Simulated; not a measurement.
# Y2Hg6, PBE: a self-consistent calculation at fixed positions

Program: an electronic-structure code (development build), plane waves with its own PAW datasets. The cell matches entry 1522354 of the Crystallography Open Database, at 0.991 times its volume per atom.

## Input

Lengths are in Å, energies in eV and positions fractional. Keys for the starting density, mixing and convergence are left out.

```yaml
crystal:
  lattice:
    - [3.260255, 5.646925, 0.0]
    - [-3.260255, 5.646925, 0.0]
    - [0.0, 0.0, 4.854744]
  atoms:
    - { symbol: "Y", position: [0.3333, 0.3334, 0.25] }
    - { symbol: "Y", position: [0.6666, 0.6667, 0.75] }
    - { symbol: Hg, position: [0.833, 0.833, 0.25] }
    - { symbol: Hg, position: [0.167, 0.666, 0.75] }
    - { symbol: Hg, position: [0.334, 0.833, 0.25] }
    - { symbol: Hg, position: [0.167, 0.167, 0.75] }
    - { symbol: Hg, position: [0.833, 0.334, 0.25] }
    - { symbol: Hg, position: [0.666, 0.167, 0.75] }
kpoints:
  mp_grid: { grid: [3, 3, 4], shift: [0.0, 0.0, 0.0] }
magnetization:
  spin_polarized: false
scf:
  occupations: { method: fermi_dirac }
  lower_state_search: "off"
hamiltonian:
  pseudopotentials: { kind: paw }
  xc: pbe
basis:
  ecutwfc: 420
```

## Result

- Free energy: -90580.9069 eV per cell, -11322.6134 eV per atom (its zero depends on the PAW datasets)
- Energy extrapolated to zero smearing: -90580.8551 eV per cell
- Valence electrons: 142
- k-points at the start of the run: 12
- Spin: not polarised

Electrons near each atom are the smooth valence density's integral over a sphere (radii in Å: Y 1.40, Hg 1.40). The spheres may overlap, only waves up to 11 Å⁻¹ are summed, and the values aren't ionic charges.

| Atom | Electrons |
|---|---|
| Y 1 | 8.87 |
| Y 2 | 8.87 |
| Hg 3 | 18.66 |
| Hg 4 | 18.66 |
| Hg 5 | 18.66 |
| Hg 6 | 18.66 |
| Hg 7 | 18.66 |
| Hg 8 | 18.66 |

Long-wave Fourier components of the smooth valence density, as its integral over the cell times exp(-iG·r), in electrons:

| h k l | d, Å | Re | Im |
|---|---|---|---|
| 0 1 0 | 5.647 | 8.48 | 0.00 |
| 1 0 0 | 5.647 | 8.48 | 0.00 |
| 1 1 0 | 5.647 | 8.48 | 0.00 |
| 0 1 1 | 3.681 | 14.1 | 0.00 |
| 0 1 -1 | 3.681 | -14.1 | 0.00 |
| 1 0 1 | 3.681 | 14.1 | 0.00 |
| 1 0 -1 | 3.681 | -14.1 | 0.00 |
| 1 1 1 | 3.681 | -14.1 | 0.00 |
| 1 1 -1 | 3.681 | 14.1 | 0.00 |
| 1 -1 0 | 3.260 | -15.4 | 0.01 |
| 1 2 0 | 3.260 | -15.4 | 0.00 |
| 2 1 0 | 3.260 | -15.4 | 0.00 |
| 0 2 0 | 2.824 | -40.3 | 0.00 |
| 2 0 0 | 2.824 | -40.3 | 0.00 |

This state isn't known to be the ground state.
